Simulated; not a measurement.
# SeO6, a composed functional: a self-consistent calculation at fixed positions

Program: an electronic-structure code (development build), plane waves with its own PAW datasets. The system is an isolated atom, molecule or cluster in a periodic box.

## Input

Lengths are in Å, energies in eV and positions fractional. Keys for the starting density, mixing and convergence are left out.

```yaml
crystal:
  lattice:
    - [10.285276, 0.0, 0.0]
    - [0.0, 10.112483, 0.0]
    - [0.0, 0.0, 10.257243]
  atoms:
    - { symbol: Se, position: [0.501036394, 0.494433729, 0.502723234] }
    - { symbol: O, position: [0.456382145, 0.348364525, 0.473146143] }
    - { symbol: O, position: [0.47386485, 0.530938836, 0.343448083] }
    - { symbol: O, position: [0.538137686, 0.651635475, 0.528912199] }
    - { symbol: O, position: [0.525605067, 0.470597409, 0.656551917] }
    - { symbol: O, position: [0.657487995, 0.458116291, 0.472309284] }
    - { symbol: O, position: [0.342512005, 0.537232416, 0.525568726] }
kpoints:
  mp_grid: { grid: [1, 1, 1], shift: [0.0, 0.0, 0.0] }
magnetization:
  spin_polarized: false
scf:
  occupations: { method: cold, width: 0.1265 }
  lower_state_search: "off"
hamiltonian:
  pseudopotentials: { kind: paw }
  xc: { exchange: r2scan, correlation: pbesol }
basis:
  ecutwfc: 500
```

## Result

- Free energy: -8878.0748 eV per cell, -1268.2964 eV per atom (its zero depends on the PAW datasets)
- Energy extrapolated to zero smearing: -8878.0748 eV per cell
- Valence electrons: 52
- k-points at the start of the run: 1
- Spin: not polarised

Electrons near each atom are the smooth valence density's integral over a sphere (radii in Å: Se 1.40, O 0.95). The spheres may overlap, only waves up to 11 Å⁻¹ are summed, and the values aren't ionic charges.

| Atom | Electrons |
|---|---|
| Se 1 | 20.44 |
| O 2 | 5.70 |
| O 3 | 5.50 |
| O 4 | 5.56 |
| O 5 | 5.63 |
| O 6 | 5.53 |
| O 7 | 5.49 |

Long-wave Fourier components of the smooth valence density, as its integral over the cell times exp(-iG·r), in electrons:

| h k l | d, Å | Re | Im |
|---|---|---|---|
| 1 0 0 | 10.285 | -44.4 | -0.11 |
| 0 0 1 | 10.257 | -44.6 | 0.26 |
| 0 1 0 | 10.113 | -44.6 | -0.65 |
| 1 0 1 | 7.263 | 37.1 | -0.18 |
| 1 0 -1 | 7.263 | 38.0 | 0.41 |
| 1 1 0 | 7.211 | 38.1 | 0.57 |
| 1 -1 0 | 7.211 | 37.4 | -0.46 |
| 0 1 1 | 7.201 | 37.6 | 0.42 |
| 0 1 -1 | 7.201 | 38.2 | 0.90 |
| 1 1 1 | 5.899 | -31.4 | -0.35 |
| 1 1 -1 | 5.899 | -32.0 | -0.82 |
| 1 -1 1 | 5.899 | -31.2 | 0.77 |
| 1 -1 -1 | 5.899 | -31.6 | 0.17 |
| 2 0 0 | 5.143 | 28.6 | 0.18 |

This state isn't known to be the ground state.
